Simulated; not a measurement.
# MgOsCl6, HSE06: a self-consistent calculation at fixed positions

Program: an electronic-structure code (development build), plane waves with its own PAW datasets. The cell is a known structure type with other elements put in, at an estimated volume. It was generated, and needn't be a real material.

## Input

Lengths are in Å, energies in eV and positions fractional. Keys for the starting density, mixing and convergence are left out.

```yaml
crystal:
  lattice:
    - [3.112066, 5.390253, 0.0]
    - [-3.112066, 5.390253, 0.0]
    - [-3.112066, 1.796747, 5.516751]
  atoms:
    - { symbol: Mg, position: [0.0, 0.0, 0.0] }
    - { symbol: Os, position: [0.5, 0.0, 0.5] }
    - { symbol: Cl, position: [0.239, 0.859, 0.76] }
    - { symbol: Cl, position: [0.902, 0.479, 0.76] }
    - { symbol: Cl, position: [0.619, 0.142, 0.76] }
    - { symbol: Cl, position: [0.761, 0.141, 0.24] }
    - { symbol: Cl, position: [0.098, 0.521, 0.24] }
    - { symbol: Cl, position: [0.381, 0.858, 0.24] }
kpoints:
  mp_grid: { grid: [2, 3, 2], shift: [0, 0, 0] }
magnetization:
  spin_polarized: false
scf:
  occupations: { method: fermi_dirac, width: 0.0806 }
hamiltonian:
  pseudopotentials: { kind: paw }
  xc: hse06
basis:
  ecutwfc: 420
```

## Result

The hybrid ran on the mesh above. Its free energy and density were then corrected to a 4×4×3 mesh, by adding the change that a PBE run showed between the two meshes.

- Free energy: -19795.5264 eV per cell, -2474.4408 eV per atom (its zero depends on the PAW datasets)
- Valence electrons: 68
- k-points at the start of the run: 8
- Spin: not polarised

Electrons near each atom are the smooth valence density's integral over a sphere (radii in Å: Mg 1.40, Os 1.40, Cl 1.28). The spheres may overlap, only waves up to 11 Å⁻¹ are summed, and the values aren't ionic charges.

| Atom | Electrons |
|---|---|
| Mg 1 | 9.50 |
| Os 2 | 14.21 |
| Cl 3 | 6.22 |
| Cl 4 | 6.21 |
| Cl 5 | 6.22 |
| Cl 6 | 6.22 |
| Cl 7 | 6.21 |
| Cl 8 | 6.22 |

Long-wave Fourier components of the smooth valence density, as its integral over the cell times exp(-iG·r), in electrons:

| h k l | d, Å | Re | Im |
|---|---|---|---|
| 0 0 1 | 5.517 | -2.32 | 0.00 |
| 1 0 0 | 5.125 | -2.51 | 0.00 |
| 0 1 1 | 5.125 | -2.50 | 0.00 |
| 1 1 0 | 5.125 | -2.49 | 0.00 |
| 1 0 -1 | 4.517 | 22.8 | 0.00 |
| 1 1 1 | 4.517 | 22.7 | 0.00 |
| 0 1 0 | 4.517 | 22.8 | 0.00 |
| 0 1 2 | 3.282 | 15.0 | 0.00 |
| 1 0 1 | 3.282 | 15.0 | 0.00 |
| 1 1 -1 | 3.282 | 15.0 | 0.00 |
| 2 1 0 | 3.112 | 5.71 | 0.00 |
| 1 2 1 | 3.112 | 5.71 | 0.00 |
| 1 -1 -1 | 3.112 | 5.72 | 0.00 |
| 1 0 -2 | 2.821 | -2.32 | 0.00 |

This state isn't known to be the ground state.
